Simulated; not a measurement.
# Ni2TaSi, PBE: a self-consistent calculation at fixed positions

Program: an electronic-structure code (development build), plane waves with its own PAW datasets. The cell is a known structure type with other elements put in, then strained and with its atoms displaced. It was generated, and needn't be a real material.

## Input

Lengths are in Å, energies in eV and positions fractional. Keys for the starting density, mixing and convergence are left out.

```yaml
crystal:
  lattice:
    - [-0.036578, 2.812285, 2.873981]
    - [2.815566, -0.056608, 2.894011]
    - [2.75662, 2.773369, 0.002338]
  atoms:
    - { symbol: Ni, position: [0.221443, 0.253486, 0.250781] }
    - { symbol: Ni, position: [0.713526, 0.753527, 0.720073] }
    - { symbol: Ta, position: [0.507743, 0.535318, 0.452617] }
    - { symbol: Si, position: [0.017235, 0.001949, 0.015777] }
kpoints:
  mp_grid: { grid: [6, 5, 6], shift: [0.5, 0.0, 0.5] }
magnetization:
  spin_polarized: false
scf:
  occupations: { method: fermi_dirac }
  lower_state_search: "off"
hamiltonian:
  pseudopotentials: { kind: paw }
  xc: pbe
basis:
  ecutwfc: 420
```

## Result

- Free energy: -22247.7049 eV per cell, -5561.9262 eV per atom (its zero depends on the PAW datasets)
- Energy extrapolated to zero smearing: -22247.6768 eV per cell
- Valence electrons: 53
- k-points at the start of the run: 90
- Spin: not polarised

Electrons near each atom are the smooth valence density's integral over a sphere (radii in Å: Ni 1.38, Ta 1.40, Si 1.40). The spheres may overlap, only waves up to 11 Å⁻¹ are summed, and the values aren't ionic charges.

| Atom | Electrons |
|---|---|
| Ni 1 | 18.50 |
| Ni 2 | 18.58 |
| Ta 3 | 11.83 |
| Si 4 | 4.08 |

Long-wave Fourier components of the smooth valence density, as its integral over the cell times exp(-iG·r), in electrons:

| h k l | d, Å | Re | Im |
|---|---|---|---|
| 0 1 0 | 3.327 | -5.78 | 1.63 |
| 1 0 0 | 3.296 | -6.63 | 0.06 |
| 1 1 1 | 3.238 | -2.59 | 0.42 |
| 0 0 1 | 3.234 | -8.24 | -2.53 |
| 1 1 0 | 2.883 | -19.3 | -6.74 |
| 1 0 1 | 2.820 | -18.4 | -6.40 |
| 0 1 1 | 2.803 | -19.3 | -1.48 |
| 1 -1 0 | 2.023 | 24.1 | 5.34 |
| 0 1 -1 | 2.022 | 24.0 | -4.09 |
| 1 2 1 | 2.017 | 23.7 | 4.56 |
| 2 1 1 | 2.010 | 21.9 | 9.50 |
| 1 0 -1 | 2.002 | 24.0 | 1.21 |
| 1 1 2 | 1.955 | 21.7 | 8.19 |
| 1 2 0 | 1.743 | -1.89 | 1.27 |

This state isn't known to be the ground state.
